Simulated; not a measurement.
# Mn2Al4O8, a composed functional: a self-consistent calculation at fixed positions

Program: an electronic-structure code (development build), plane waves with its own PAW datasets. The cell is a known structure type with other elements put in, at an estimated volume. It was generated, and needn't be a real material.

## Input

Lengths are in Å, energies in eV and positions fractional. Keys for the starting density, mixing and convergence are left out.

```yaml
crystal:
  lattice:
    - [0.0, 3.99044564, 3.99044564]
    - [3.99044564, 0.0, 3.99044564]
    - [3.99044564, 3.99044564, 0.0]
  atoms:
    - { symbol: Mn, position: [0.125, 0.125, 0.125] }
    - { symbol: Mn, position: [0.875, 0.875, 0.875] }
    - { symbol: Al, position: [0.5, 0.5, 0.5] }
    - { symbol: Al, position: [0.0, 0.5, 0.5] }
    - { symbol: Al, position: [0.5, 0.5, 0.0] }
    - { symbol: Al, position: [0.5, 0.0, 0.5] }
    - { symbol: O, position: [0.2645, 0.2645, 0.2645] }
    - { symbol: O, position: [0.2935, 0.7355, 0.7355] }
    - { symbol: O, position: [0.2645, 0.2645, 0.7065] }
    - { symbol: O, position: [0.7355, 0.2935, 0.7355] }
    - { symbol: O, position: [0.7065, 0.2645, 0.2645] }
    - { symbol: O, position: [0.7355, 0.7355, 0.7355] }
    - { symbol: O, position: [0.2645, 0.7065, 0.2645] }
    - { symbol: O, position: [0.7355, 0.7355, 0.2935] }
kpoints:
  mp_grid: { grid: [4, 4, 4], shift: [0.0, 0.0, 0.0] }
magnetization:
  spin_polarized: false
scf:
  occupations: { method: fermi_dirac }
  lower_state_search: "off"
hamiltonian:
  pseudopotentials: { kind: paw }
  xc: { exchange: { pbe: 0.14, b88: 0.86 }, correlation: lda }
total_charge: 2
basis:
  ecutwfc: 420
```

## Result

- Free energy: -14718.5505 eV per cell, -1051.3250 eV per atom (its zero depends on the PAW datasets)
- Energy extrapolated to zero smearing: -14718.4801 eV per cell
- Valence electrons: 88
- k-points at the start of the run: 8
- Spin: not polarised

Electrons near each atom are the smooth valence density's integral over a sphere (radii in Å: Mn 1.40, Al 1.40, O 0.95). The spheres may overlap, only waves up to 11 Å⁻¹ are summed, and the values aren't ionic charges.

| Atom | Electrons |
|---|---|
| Mn 1 | 14.82 |
| Mn 2 | 14.82 |
| Al 3 | 4.00 |
| Al 4 | 4.00 |
| Al 5 | 4.00 |
| Al 6 | 4.00 |
| O 7 | 5.88 |
| O 8 | 5.88 |
| O 9 | 5.88 |
| O 10 | 5.88 |
| O 11 | 5.88 |
| O 12 | 5.88 |
| O 13 | 5.88 |
| O 14 | 5.88 |

Long-wave Fourier components of the smooth valence density, as its integral over the cell times exp(-iG·r), in electrons:

| h k l | d, Å | Re | Im |
|---|---|---|---|
| 0 1 0 | 4.608 | 8.90 | 0.00 |
| 1 0 0 | 4.608 | 8.90 | 0.00 |
| 0 0 1 | 4.608 | 8.90 | 0.00 |
| 1 1 1 | 4.608 | -8.90 | 0.00 |
| 1 -1 0 | 2.822 | 20.9 | 0.00 |
| 0 1 -1 | 2.822 | 20.9 | 0.00 |
| 1 0 -1 | 2.822 | 20.9 | 0.00 |
| 1 2 1 | 2.822 | -20.9 | 0.00 |
| 2 1 1 | 2.822 | -20.9 | 0.00 |
| 1 1 2 | 2.822 | -20.9 | 0.00 |
| 0 2 1 | 2.406 | -11.4 | 0.00 |
| 1 1 -1 | 2.406 | 11.4 | 0.00 |
| 1 2 0 | 2.406 | -11.4 | 0.00 |
| 1 -1 1 | 2.406 | 11.4 | 0.00 |

This state isn't known to be the ground state.
